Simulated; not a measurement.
# I4Cu2Hg, PBE: a self-consistent calculation at fixed positions

Program: an electronic-structure code (development build), plane waves with its own PAW datasets. The cell is strained, with displaced atoms. It was generated, and needn't be a real material.

## Input

Lengths are in Å, energies in eV and positions fractional. Keys for the starting density, mixing and convergence are left out.

```yaml
crystal:
  lattice:
    - [-0.003061, 5.97688, 0.023189]
    - [6.074669, -0.003061, 0.074379]
    - [2.961065, 2.963608, -6.020739]
  atoms:
    - { symbol: I, position: [0.396657, 0.370593, 0.720585] }
    - { symbol: I, position: [0.570079, 0.137229, 0.251353] }
    - { symbol: I, position: [0.882075, 0.887479, 0.720411] }
    - { symbol: I, position: [0.138679, 0.60781, 0.270201] }
    - { symbol: Cu, position: [0.749176, 0.238917, 0.503336] }
    - { symbol: Cu, position: [0.231197, 0.758392, 0.497336] }
    - { symbol: Hg, position: [0.996378, 0.04209, 0.002235] }
kpoints:
  mp_grid: { grid: [4, 4, 3], shift: [0.0, 0.0, 0.0] }
magnetization:
  spin_polarized: false
scf:
  occupations: { method: fermi_dirac }
  lower_state_search: "off"
hamiltonian:
  pseudopotentials: { kind: paw }
  xc: pbe
basis:
  ecutwfc: 420
```

## Result

- Free energy: -57116.2501 eV per cell, -8159.4643 eV per atom (its zero depends on the PAW datasets)
- Energy extrapolated to zero smearing: -57116.2494 eV per cell
- Valence electrons: 126
- k-points at the start of the run: 26
- Spin: not polarised

Electrons near each atom are the smooth valence density's integral over a sphere (radii in Å: I 1.40, Cu 1.40, Hg 1.40). The spheres may overlap, only waves up to 11 Å⁻¹ are summed, and the values aren't ionic charges.

| Atom | Electrons |
|---|---|
| I 1 | 15.22 |
| I 2 | 15.15 |
| I 3 | 15.21 |
| I 4 | 15.17 |
| Cu 5 | 18.61 |
| Cu 6 | 18.72 |
| Hg 7 | 18.64 |

Long-wave Fourier components of the smooth valence density, as the integral over the cell of the density times exp(-iG·r), in electrons:

| h k l | d, Å | Re | Im |
|---|---|---|---|
| 0 0 1 | 6.068 | -25.1 | -0.54 |
| 0 1 0 | 5.485 | 17.8 | -7.37 |
| 0 1 1 | 5.379 | 15.1 | -2.74 |
| 1 0 0 | 5.378 | 14.4 | -3.29 |
| 1 0 1 | 5.345 | 7.67 | 4.04 |
| 1 -1 0 | 4.262 | -16.5 | -1.77 |
| 1 1 1 | 4.258 | -18.2 | -6.01 |
| 1 1 0 | 3.523 | 44.0 | 44.0 |
| 1 -1 1 | 3.507 | 40.5 | 49.2 |
| 1 -1 -1 | 3.469 | 42.4 | -37.6 |
| 1 1 2 | 3.449 | 50.0 | -45.3 |
| 0 1 -1 | 3.406 | 12.3 | -6.27 |
| 1 0 -1 | 3.362 | 16.1 | -0.99 |
| 1 0 2 | 3.338 | 22.3 | 4.63 |

This state isn't known to be the ground state.
